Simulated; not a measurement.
# Cr4O6, a composed functional: a self-consistent calculation at fixed positions

Program: an electronic-structure code (development build), plane waves with its own PAW datasets. The cell is strained, with displaced atoms. It was generated, and needn't be a real material.

## Input

Lengths are in Å, energies in eV and positions fractional. Keys for the starting density, mixing and convergence are left out.

```yaml
crystal:
  lattice:
    - [5.27341785, 0.00226241, -0.00574483]
    - [3.02655759, 4.3270309, -0.0004862]
    - [3.02099773, 1.5806661, 4.02109656]
  atoms:
    - { symbol: Cr, position: [0.09266293, 0.10136776, 0.10546562] }
    - { symbol: Cr, position: [0.39731834, 0.41442058, 0.39070967] }
    - { symbol: Cr, position: [0.91600731, 0.90377588, 0.87218049] }
    - { symbol: Cr, position: [0.60496952, 0.60229415, 0.60280682] }
    - { symbol: O, position: [0.71353382, 0.80613616, 0.23591465] }
    - { symbol: O, position: [0.24861871, 0.698693, 0.80168795] }
    - { symbol: O, position: [0.79588895, 0.26682278, 0.68658524] }
    - { symbol: O, position: [0.3067233, 0.2119372, 0.7391072] }
    - { symbol: O, position: [0.74187519, 0.2939244, 0.19512498] }
    - { symbol: O, position: [0.20261681, 0.75005946, 0.30132257] }
kpoints:
  mp_grid: { grid: [5, 5, 5], shift: [0.5, 0.5, 0.5] }
magnetization:
  spin_polarized: false
scf:
  occupations: { method: fermi_dirac }
  lower_state_search: "off"
hamiltonian:
  pseudopotentials: { kind: paw }
  xc: { exchange: r2scan, correlation: pbesol }
basis:
  ecutwfc: 500
```

## Result

- Free energy: -16934.7963 eV per cell, -1693.4796 eV per atom (its zero depends on the PAW datasets)
- Energy extrapolated to zero smearing: -16934.6975 eV per cell
- Valence electrons: 92
- k-points at the start of the run: 63
- Spin: not polarised

Electrons near each atom are the smooth valence density's integral over a sphere (radii in Å: Cr 1.40, O 0.95). The spheres may overlap, only waves up to 11 Å⁻¹ are summed, and the values aren't ionic charges.

| Atom | Electrons |
|---|---|
| Cr 1 | 18.82 |
| Cr 2 | 19.70 |
| Cr 3 | 19.08 |
| Cr 4 | 19.12 |
| O 5 | 6.43 |
| O 6 | 6.82 |
| O 7 | 6.79 |
| O 8 | 6.54 |
| O 9 | 6.74 |
| O 10 | 6.86 |

Long-wave Fourier components of the smooth valence density, as its integral over the cell times exp(-iG·r), in electrons:

| h k l | d, Å | Re | Im |
|---|---|---|---|
| 1 1 1 | 4.462 | 0.38 | -0.46 |
| 1 0 0 | 4.026 | 1.00 | -0.17 |
| 0 1 0 | 4.026 | -0.93 | 0.45 |
| 0 0 1 | 4.023 | -1.11 | 0.67 |
| 0 1 1 | 3.574 | 19.9 | -0.21 |
| 1 1 0 | 3.572 | 23.5 | 0.47 |
| 1 0 1 | 3.564 | 19.8 | 0.41 |
| 1 2 1 | 2.625 | -35.0 | 0.65 |
| 2 1 1 | 2.621 | -34.9 | 2.26 |
| 1 1 2 | 2.620 | -36.1 | -1.62 |
| 1 0 -1 | 2.438 | 23.8 | -1.33 |
| 1 -1 0 | 2.437 | 24.3 | 0.02 |
| 0 1 -1 | 2.435 | 24.4 | -0.86 |
| 1 2 2 | 2.263 | -0.81 | -2.31 |

This state isn't known to be the ground state.
